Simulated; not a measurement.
# SnSe4Pd2Zn, PBE with spin-orbit coupling: a self-consistent calculation at fixed positions

Program: an electronic-structure code (development build), plane waves with its own PAW datasets. The cell is a known structure type with other elements put in, at an estimated volume. It was generated, and needn't be a real material.

## Input

Lengths are in Å, energies in eV and positions fractional. Keys for the starting density, mixing and convergence are left out.

```yaml
crystal:
  lattice:
    - [0.0, 5.708476, 0.0]
    - [5.708476, 0.0, 0.0]
    - [2.854238, 2.854238, -5.689107]
  atoms:
    - { symbol: Sn, position: [0.5, 0.5, 0.0] }
    - { symbol: Se, position: [0.6301, 0.6301, 0.2572] }
    - { symbol: Se, position: [0.3699, 0.8873, 0.7428] }
    - { symbol: Se, position: [0.1127, 0.1127, 0.2572] }
    - { symbol: Se, position: [0.8873, 0.3699, 0.7428] }
    - { symbol: Pd, position: [0.75, 0.25, 0.5], spin: 1, spin_axis: [0.40917, 0.40917, -0.81557] }
    - { symbol: Pd, position: [0.25, 0.75, 0.5], spin: 1, spin_axis: [0.40917, 0.40917, -0.81557] }
    - { symbol: Zn, position: [0.0, 0.0, 0.0] }
kpoints:
  mp_grid: { grid: [4, 4, 3], shift: [0.0, 0.0, 0.0] }
magnetization:
  noncollinear: true
  spin_orbit: true
scf:
  occupations: { method: gaussian, width: 0.0677 }
hamiltonian:
  pseudopotentials: { kind: paw_fr }
  xc: pbe
basis:
  ecutwfc: 420
```

## Result

- Free energy: -45174.1448 eV per cell, -5646.7681 eV per atom (its zero depends on the PAW datasets)
- Energy extrapolated to zero smearing: -45174.1375 eV per cell
- Valence electrons: 126
- k-points at the start of the run: 26
- Spin: spinor wavefunctions, with every site's spin moment under 0.01 μB

Electrons near each atom are the smooth valence density's integral over a sphere (radii in Å: Sn 1.40, Se 1.40, Pd 1.40, Zn 1.40). The spheres may overlap, only waves up to 11 Å⁻¹ are summed, and the values aren't ionic charges.

| Atom | Electrons |
|---|---|
| Sn 1 | 12.35 |
| Se 2 | 15.20 |
| Se 3 | 15.20 |
| Se 4 | 15.20 |
| Se 5 | 15.20 |
| Pd 6 | 17.43 |
| Pd 7 | 17.43 |
| Zn 8 | 11.40 |

Long-wave Fourier components of the smooth valence density, as its integral over the cell times exp(-iG·r), in electrons:

| h k l | d, Å | Re | Im |
|---|---|---|---|
| 0 0 1 | 5.689 | -11.9 | 0.00 |
| 0 1 0 | 5.102 | 1.28 | 0.00 |
| 0 1 1 | 5.102 | 1.28 | 0.00 |
| 1 0 0 | 5.102 | 1.28 | 0.00 |
| 1 0 1 | 5.102 | 1.28 | 0.00 |
| 1 1 1 | 4.037 | -8.37 | 0.00 |
| 1 -1 0 | 4.037 | -8.36 | 0.00 |
| 1 1 0 | 3.292 | 42.4 | -45.7 |
| 1 1 2 | 3.292 | 42.5 | 45.8 |
| 1 -1 1 | 3.292 | 42.4 | -45.8 |
| 1 -1 -1 | 3.292 | 42.4 | 45.8 |
| 0 1 2 | 3.159 | -1.60 | 0.00 |
| 0 1 -1 | 3.159 | -1.60 | 0.00 |
| 1 0 2 | 3.159 | -1.60 | 0.00 |

This state isn't known to be the ground state.
